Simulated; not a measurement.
# SbPbMg4, LDA: a self-consistent calculation at fixed positions

Program: an electronic-structure code (development build), plane waves with its own PAW datasets. The cell is a crystal's, with a point defect. It was generated, and needn't be a real material.

## Input

Lengths are in Å, energies in eV and positions fractional. Keys for the starting density, mixing and convergence are left out.

```yaml
crystal:
  lattice:
    - [-3.131589, 0.051962, 3.126709]
    - [3.346727, -0.055222, 3.341847]
    - [-0.107184, 6.928196, -0.00326]
  atoms:
    - { symbol: Sb, position: [0.005781, 0.931952, 0.946899] }
    - { symbol: Pb, position: [0.482842, 0.581828, 0.472223] }
    - { symbol: Mg, position: [0.966477, 0.497391, 0.236025] }
    - { symbol: Mg, position: [0.475879, 0.988249, 0.824304] }
    - { symbol: Mg, position: [0.953247, 0.477795, 0.747929] }
    - { symbol: Mg, position: [0.466682, 0.996888, 0.280379] }
kpoints:
  mp_grid: { grid: [4, 4, 3], shift: [0.0, 0.5, 0.5] }
magnetization:
  spin_polarized: false
scf:
  occupations: { method: gaussian, width: 0.1287 }
  lower_state_search: "off"
hamiltonian:
  pseudopotentials: { kind: paw }
  xc: lda
basis:
  ecutwfc: 420
```

## Result

- Free energy: -25542.8105 eV per cell, -4257.1351 eV per atom (its zero depends on the PAW datasets)
- Energy extrapolated to zero smearing: -25542.7987 eV per cell
- Valence electrons: 69
- k-points at the start of the run: 24
- Spin: not polarised

Electrons near each atom are the smooth valence density's integral over a sphere (radii in Å: Sb 1.40, Pb 1.40, Mg 1.40). The spheres may overlap, only waves up to 11 Å⁻¹ are summed, and the values aren't ionic charges.

| Atom | Electrons |
|---|---|
| Sb 1 | 13.55 |
| Pb 2 | 12.38 |
| Mg 3 | 8.97 |
| Mg 4 | 9.36 |
| Mg 5 | 9.02 |
| Mg 6 | 9.08 |

Long-wave Fourier components of the smooth valence density, as its integral over the cell times exp(-iG·r), in electrons:

| h k l | d, Å | Re | Im |
|---|---|---|---|
| 0 0 1 | 6.926 | 3.53 | 1.47 |
| 0 1 0 | 4.729 | 1.51 | 9.72 |
| 1 0 0 | 4.425 | 0.99 | -0.39 |
| 0 1 -1 | 3.947 | 19.1 | -4.21 |
| 0 1 1 | 3.864 | 18.7 | 3.87 |
| 1 0 1 | 3.767 | 16.3 | 6.05 |
| 1 0 -1 | 3.691 | 18.5 | -5.01 |
| 0 0 2 | 3.463 | -10.3 | 16.6 |
| 1 -1 0 | 3.233 | -13.7 | -4.05 |
| 1 1 0 | 3.229 | -11.7 | -7.56 |
| 1 -1 1 | 2.966 | 0.22 | -6.12 |
| 1 1 1 | 2.927 | -1.62 | 8.06 |
| 1 1 -1 | 2.926 | -0.82 | 2.96 |
| 1 -1 -1 | 2.894 | -1.71 | -9.90 |

This state isn't known to be the ground state.
